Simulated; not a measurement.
# O2SeSm2, a composed functional: a self-consistent calculation at fixed positions

Program: an electronic-structure code (development build), plane waves with its own PAW datasets. The cell is disordered. It was generated, and needn't be a real material.

## Input

Lengths are in Å, energies in eV and positions fractional. Keys for the starting density, mixing and convergence are left out.

```yaml
crystal:
  lattice:
    - [4.805199, 0.476554, -1.617489]
    - [0.016181, 4.038252, 0.121554]
    - [0.17812, -0.114916, 5.126908]
  atoms:
    - { symbol: O, position: [0.963919, 0.01776, 0.234875] }
    - { symbol: O, position: [0.786794, 0.222574, 0.451599] }
    - { symbol: Se, position: [0.127514, 0.587381, 0.488023] }
    - { symbol: Sm, position: [0.709529, 0.758294, 0.768116] }
    - { symbol: Sm, position: [0.319146, 0.292432, 0.047614] }
kpoints:
  mp_grid: { grid: [4, 5, 4], shift: [0.0, 0.0, 0.0] }
magnetization:
  spin_polarized: false
scf:
  occupations: { method: fermi_dirac, width: 0.0938 }
  lower_state_search: "off"
hamiltonian:
  pseudopotentials: { kind: paw }
  xc: { exchange: { pbe: 0.34, b88: 0.66 }, correlation: lyp }
basis:
  ecutwfc: 420
```

## Result

- Free energy: -23116.1727 eV per cell, -4623.2345 eV per atom (its zero depends on the PAW datasets)
- Energy extrapolated to zero smearing: -23115.7361 eV per cell
- Valence electrons: 60
- k-points at the start of the run: 42
- Spin: not polarised

Electrons near each atom are the smooth valence density's integral over a sphere (radii in Å: O 0.95, Se 1.40, Sm 1.40). The spheres may overlap, only waves up to 11 Å⁻¹ are summed, and the values aren't ionic charges.

| Atom | Electrons |
|---|---|
| O 1 | 5.49 |
| O 2 | 5.49 |
| Se 3 | 15.09 |
| Sm 4 | 13.72 |
| Sm 5 | 13.72 |

Long-wave Fourier components of the smooth valence density, as its integral over the cell times exp(-iG·r), in electrons:

| h k l | d, Å | Re | Im |
|---|---|---|---|
| 0 0 1 | 4.913 | -5.28 | 0.60 |
| 1 0 0 | 4.857 | 7.74 | -2.63 |
| 1 0 -1 | 4.095 | -2.60 | 3.52 |
| 0 1 0 | 4.022 | -7.24 | 1.39 |
| 1 1 0 | 3.252 | -9.48 | 15.7 |
| 0 1 1 | 3.166 | -6.05 | -11.8 |
| 0 1 -1 | 3.061 | 19.8 | -5.84 |
| 1 0 1 | 3.043 | -21.0 | -9.24 |
| 1 -1 0 | 2.964 | 6.33 | 7.09 |
| 1 1 -1 | 2.945 | -13.1 | 6.67 |
| 1 -1 -1 | 2.800 | 23.5 | -8.28 |
| 1 1 1 | 2.526 | -3.47 | -14.9 |
| 1 0 -2 | 2.502 | 9.00 | -18.4 |
| 2 0 -1 | 2.480 | -7.47 | 19.9 |

A later search on this cell and these settings reached a state 1.4 meV per atom lower, so the state above isn't the ground state.
